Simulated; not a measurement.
# O7Mg2P2, PBE: a self-consistent calculation at fixed positions

Program: an electronic-structure code (development build), plane waves with its own PAW datasets. The cell is a slab in vacuum. It was generated, and needn't be a real material.

## Input

Lengths are in Å, energies in eV and positions fractional. Keys for the starting density, mixing and convergence are left out.

```yaml
crystal:
  lattice:
    - [4.702516, 0.0, 0.0]
    - [0.875953, -5.307816, 0.0]
    - [0.0, 0.0, 19.50316517]
  atoms:
    - { symbol: O, position: [0.051781, 0.95927, 0.40736119] }
    - { symbol: O, position: [0.437559, 0.937211, 0.51123092] }
    - { symbol: O, position: [0.715032, 0.596317, 0.38754789] }
    - { symbol: O, position: [0.904385, 0.721663, 0.5698544] }
    - { symbol: O, position: [0.33925, 0.333267, 0.42873928] }
    - { symbol: Mg, position: [0.622378, 0.571758, 0.48799508] }
    - { symbol: Mg, position: [0.711043, 0.072896, 0.58725127] }
    - { symbol: P, position: [0.182045, 0.124535, 0.46399885] }
    - { symbol: P, position: [0.126586, 0.529148, 0.61245211] }
    - { symbol: O, position: [0.916522, 0.267992, 0.51533221] }
    - { symbol: O, position: [0.410236, 0.394892, 0.56551299] }
kpoints:
  mp_grid: { grid: [4, 4, 1], shift: [0.0, 0.5, 0.0] }
magnetization:
  spin_polarized: false
scf:
  occupations: { method: fermi_dirac }
hamiltonian:
  pseudopotentials: { kind: paw }
  xc: pbe
basis:
  ecutwfc: 420
```

## Result

- Free energy: -9328.6302 eV per cell, -848.0573 eV per atom (its zero depends on the PAW datasets)
- Energy extrapolated to zero smearing: -9328.4689 eV per cell
- Valence electrons: 72
- k-points at the start of the run: 8
- Spin: not polarised

Electrons near each atom are the smooth valence density's integral over a sphere (radii in Å: O 0.95, Mg 1.40, P 1.39). The spheres may overlap, only waves up to 11 Å⁻¹ are summed, and the values aren't ionic charges.

| Atom | Electrons |
|---|---|
| O 1 | 5.59 |
| O 2 | 5.76 |
| O 3 | 5.19 |
| O 4 | 5.82 |
| O 5 | 5.68 |
| Mg 6 | 9.42 |
| Mg 7 | 9.22 |
| P 8 | 7.74 |
| P 9 | 5.94 |
| O 10 | 5.79 |
| O 11 | 5.74 |

Long-wave Fourier components of the smooth valence density, as the integral over the cell of the density times exp(-iG·r), in electrons:

| h k l | d, Å | Re | Im |
|---|---|---|---|
| 0 0 1 | 19.503 | -64.3 | 2.30 |
| 0 0 2 | 9.752 | 44.5 | -4.19 |
| 0 0 3 | 6.501 | -20.7 | 5.59 |
| 0 1 0 | 5.308 | -3.97 | -3.33 |
| 0 1 1 | 5.122 | 4.69 | 4.58 |
| 0 1 -1 | 5.122 | 1.83 | 2.54 |
| 0 0 4 | 4.876 | 0.98 | -6.54 |
| 0 1 2 | 4.662 | -3.78 | -5.89 |
| 0 1 -2 | 4.662 | 0.14 | -1.90 |
| 1 0 0 | 4.640 | -3.93 | 8.47 |
| 1 0 1 | 4.514 | 1.95 | -7.49 |
| 1 0 -1 | 4.514 | 7.16 | -7.32 |
| 1 0 2 | 4.190 | -0.44 | 5.03 |
| 1 0 -2 | 4.190 | -11.5 | 4.25 |

This state isn't known to be the ground state.
